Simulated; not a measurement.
# SrSb2Si6, HSE06: a self-consistent calculation at fixed positions

Program: an electronic-structure code (development build), plane waves with its own PAW datasets. The cell is a known structure type with other elements put in, at an estimated volume. It was generated, and needn't be a real material.

## Input

Lengths are in Å, energies in eV and positions fractional. Keys for the starting density, mixing and convergence are left out.

```yaml
crystal:
  lattice:
    - [3.058274, 5.297085, 0.0]
    - [-3.058274, 5.297085, 0.0]
    - [0.0, 0.0, 5.895095]
  atoms:
    - { symbol: Sr, position: [0.0, 0.0, 0.0] }
    - { symbol: Sb, position: [0.33333, 0.33334, 0.5] }
    - { symbol: Sb, position: [0.66667, 0.66666, 0.5] }
    - { symbol: Si, position: [0.6278, 0.3722, 0.2764] }
    - { symbol: Si, position: [0.0, 0.6278, 0.2764] }
    - { symbol: Si, position: [0.3722, 0.0, 0.2764] }
    - { symbol: Si, position: [0.0, 0.3722, 0.7236] }
    - { symbol: Si, position: [0.3722, 0.6278, 0.7236] }
    - { symbol: Si, position: [0.6278, 0.0, 0.7236] }
kpoints:
  mp_grid: { grid: [2, 2, 2], shift: [0, 0, 0] }
magnetization:
  spin_polarized: false
scf:
  occupations: { method: fermi_dirac }
hamiltonian:
  pseudopotentials: { kind: paw }
  xc: hse06
basis:
  ecutwfc: 420
```

## Result

The hybrid ran on the mesh above. Its free energy and density were then corrected to a 4×4×3 mesh, by adding the change that a PBE run showed between the two meshes.

- Free energy: -20325.1548 eV per cell, -2258.3505 eV per atom (its zero depends on the PAW datasets)
- Valence electrons: 64
- k-points at the start of the run: 4
- Spin: not polarised

Electrons near each atom are the smooth valence density's integral over a sphere (radii in Å: Sr 1.40, Sb 1.40, Si 1.40). The spheres may overlap, only waves up to 11 Å⁻¹ are summed, and the values aren't ionic charges.

| Atom | Electrons |
|---|---|
| Sr 1 | 8.31 |
| Sb 2 | 14.11 |
| Sb 3 | 14.11 |
| Si 4 | 3.46 |
| Si 5 | 3.46 |
| Si 6 | 3.46 |
| Si 7 | 3.46 |
| Si 8 | 3.46 |
| Si 9 | 3.46 |

Long-wave Fourier components of the smooth valence density, as its integral over the cell times exp(-iG·r), in electrons:

| h k l | d, Å | Re | Im |
|---|---|---|---|
| 0 0 1 | 5.895 | -20.4 | 0.00 |
| 0 1 0 | 5.297 | -6.81 | 0.00 |
| 1 0 0 | 5.297 | -6.81 | 0.00 |
| 1 1 0 | 5.297 | -6.81 | 0.00 |
| 0 1 1 | 3.940 | 17.0 | 0.00 |
| 0 1 -1 | 3.940 | 17.0 | 0.00 |
| 1 0 1 | 3.940 | 17.0 | 0.00 |
| 1 0 -1 | 3.940 | 17.0 | 0.00 |
| 1 1 1 | 3.940 | 17.0 | 0.00 |
| 1 1 -1 | 3.940 | 17.0 | 0.00 |
| 1 2 0 | 3.058 | 19.6 | 0.00 |
| 1 -1 0 | 3.058 | 19.6 | 0.00 |
| 2 1 0 | 3.058 | 19.6 | 0.00 |
| 0 0 2 | 2.947 | 16.6 | 0.00 |

This state isn't known to be the ground state.
